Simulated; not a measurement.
# Ag2Cs2Cl6, PBE: a self-consistent calculation at fixed positions

Program: an electronic-structure code (development build), plane waves with its own PAW datasets. The cell is a slab in vacuum. It was generated, and needn't be a real material.

## Input

Lengths are in Å, energies in eV and positions fractional. Keys for the starting density, mixing and convergence are left out.

```yaml
crystal:
  lattice:
    - [7.853639, 0.0, 0.0]
    - [-3.711116, -6.681837, 0.0]
    - [0.0, 0.0, 16.401567]
  atoms:
    - { symbol: Ag, position: [0.961699, 0.035617, 0.042384] }
    - { symbol: Ag, position: [0.265256, 0.692043, 0.234881] }
    - { symbol: Cs, position: [0.919497, 0.009917, 0.334212] }
    - { symbol: Cs, position: [0.608663, 0.362662, 0.141062] }
    - { symbol: Cl, position: [0.546709, 0.832186, 0.149209] }
    - { symbol: Cl, position: [0.967792, 0.537379, 0.319712] }
    - { symbol: Cl, position: [0.08694, 0.327144, 0.129791] }
    - { symbol: Cl, position: [0.076504, 0.870406, 0.125537] }
    - { symbol: Cl, position: [0.444197, 0.06483, 0.345284] }
    - { symbol: Cl, position: [0.430346, 0.491384, 0.346764] }
kpoints:
  mp_grid: { grid: [3, 3, 1], shift: [0.0, 0.0, 0.0] }
magnetization:
  spin_polarized: false
scf:
  occupations: { method: fermi_dirac }
  lower_state_search: "off"
hamiltonian:
  pseudopotentials: { kind: paw }
  xc: pbe
basis:
  ecutwfc: 420
```

## Result

- Free energy: -33007.6663 eV per cell, -3300.7666 eV per atom (its zero depends on the PAW datasets)
- Energy extrapolated to zero smearing: -33007.5584 eV per cell
- Valence electrons: 98
- k-points at the start of the run: 5
- Spin: not polarised

Electrons near each atom are the smooth valence density's integral over a sphere (radii in Å: Ag 1.40, Cs 1.40, Cl 1.28). The spheres may overlap, only waves up to 11 Å⁻¹ are summed, and the values aren't ionic charges.

| Atom | Electrons |
|---|---|
| Ag 1 | 17.94 |
| Ag 2 | 17.80 |
| Cs 3 | 6.66 |
| Cs 4 | 6.66 |
| Cl 5 | 6.17 |
| Cl 6 | 6.12 |
| Cl 7 | 6.16 |
| Cl 8 | 6.20 |
| Cl 9 | 6.01 |
| Cl 10 | 6.01 |

Long-wave Fourier components of the smooth valence density, as its integral over the cell times exp(-iG·r), in electrons:

| h k l | d, Å | Re | Im |
|---|---|---|---|
| 0 0 1 | 16.402 | 23.6 | -70.6 |
| 0 0 2 | 8.201 | -18.5 | -15.3 |
| 1 0 0 | 6.866 | 15.2 | -13.4 |
| 0 1 0 | 6.682 | 10.8 | 9.73 |
| 1 -1 0 | 6.675 | 2.13 | 13.9 |
| 1 0 1 | 6.333 | 2.11 | -0.54 |
| 1 0 -1 | 6.333 | 32.7 | 5.14 |
| 0 1 1 | 6.188 | 27.9 | 0.13 |
| 0 1 -1 | 6.188 | 1.95 | -3.20 |
| 1 -1 1 | 6.183 | 21.2 | 17.6 |
| 1 -1 -1 | 6.183 | 4.11 | -1.98 |
| 0 0 3 | 5.467 | 10.3 | -10.1 |
| 1 0 2 | 5.264 | 14.3 | 8.44 |
| 1 0 -2 | 5.264 | 15.6 | 26.3 |

This state isn't known to be the ground state.
